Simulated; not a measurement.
# S2CuSc, r2SCANh: a self-consistent calculation at fixed positions

Program: an electronic-structure code (development build), plane waves with its own PAW datasets. The cell is strained, with displaced atoms. It was generated, and needn't be a real material.

## Input

Lengths are in Å, energies in eV and positions fractional. Keys for the starting density, mixing and convergence are left out.

```yaml
crystal:
  lattice:
    - [1.847871, 3.173599, 0.000869]
    - [-1.849951, 3.1748, -0.001586]
    - [0.004009, -0.000676, 6.037927]
  atoms:
    - { symbol: S, position: [0.282569, 0.361615, 0.776416] }
    - { symbol: S, position: [0.742822, 0.63349, 0.246878] }
    - { symbol: Cu, position: [0.329477, 0.330728, 0.383316], spin: 1.0 }
    - { symbol: Sc, position: [0.02152, 0.031146, 0.973602] }
kpoints:
  mp_grid: { grid: [3, 3, 2], shift: [0, 0, 0] }
magnetization:
  spin_polarized: true
scf:
  occupations: { method: methfessel_paxton, width: 0.0603 }
hamiltonian:
  pseudopotentials: { kind: paw }
  xc: r2scanh
basis:
  ecutwfc: 500
```

## Result

The hybrid ran on the mesh above. Its free energy and density were then corrected to a 6×6×3 mesh, by adding the change that an r2SCAN run showed between the two meshes.

- Free energy: -10587.4536 eV per cell, -2646.8634 eV per atom (its zero depends on the PAW datasets)
- Valence electrons: 42
- k-points at the start of the run: 10
- Spin: collinear, with every site's spin moment under 0.01 μB

Electrons near each atom are the smooth valence density's integral over a sphere (radii in Å: S 1.32, Cu 1.40, Sc 1.40). The spheres may overlap, only waves up to 11 Å⁻¹ are summed, and the values aren't ionic charges.

| Atom | Electrons |
|---|---|
| S 1 | 5.62 |
| S 2 | 5.72 |
| Cu 3 | 18.89 |
| Sc 4 | 9.75 |

Long-wave Fourier components of the smooth valence density, as the integral over the cell of the density times exp(-iG·r), in electrons:

| h k l | d, Å | Re | Im |
|---|---|---|---|
| 0 0 1 | 6.038 | -3.10 | -10.3 |
| 0 1 0 | 3.196 | -4.76 | -14.5 |
| 1 0 0 | 3.194 | -1.34 | -14.0 |
| 1 1 0 | 3.174 | -5.77 | 10.7 |
| 0 0 2 | 3.019 | 2.25 | 17.4 |
| 0 1 -1 | 2.826 | 15.1 | 2.08 |
| 1 0 1 | 2.825 | 7.28 | 13.3 |
| 0 1 1 | 2.823 | 5.97 | 13.4 |
| 1 0 -1 | 2.822 | 14.3 | 2.98 |
| 1 1 -1 | 2.810 | 5.93 | -16.7 |
| 1 1 1 | 2.809 | 15.7 | -4.26 |
| 0 1 -2 | 2.196 | -6.21 | 2.74 |
| 1 0 2 | 2.195 | 15.6 | -6.13 |
| 0 1 2 | 2.193 | 16.5 | -6.61 |

This state isn't known to be the ground state.
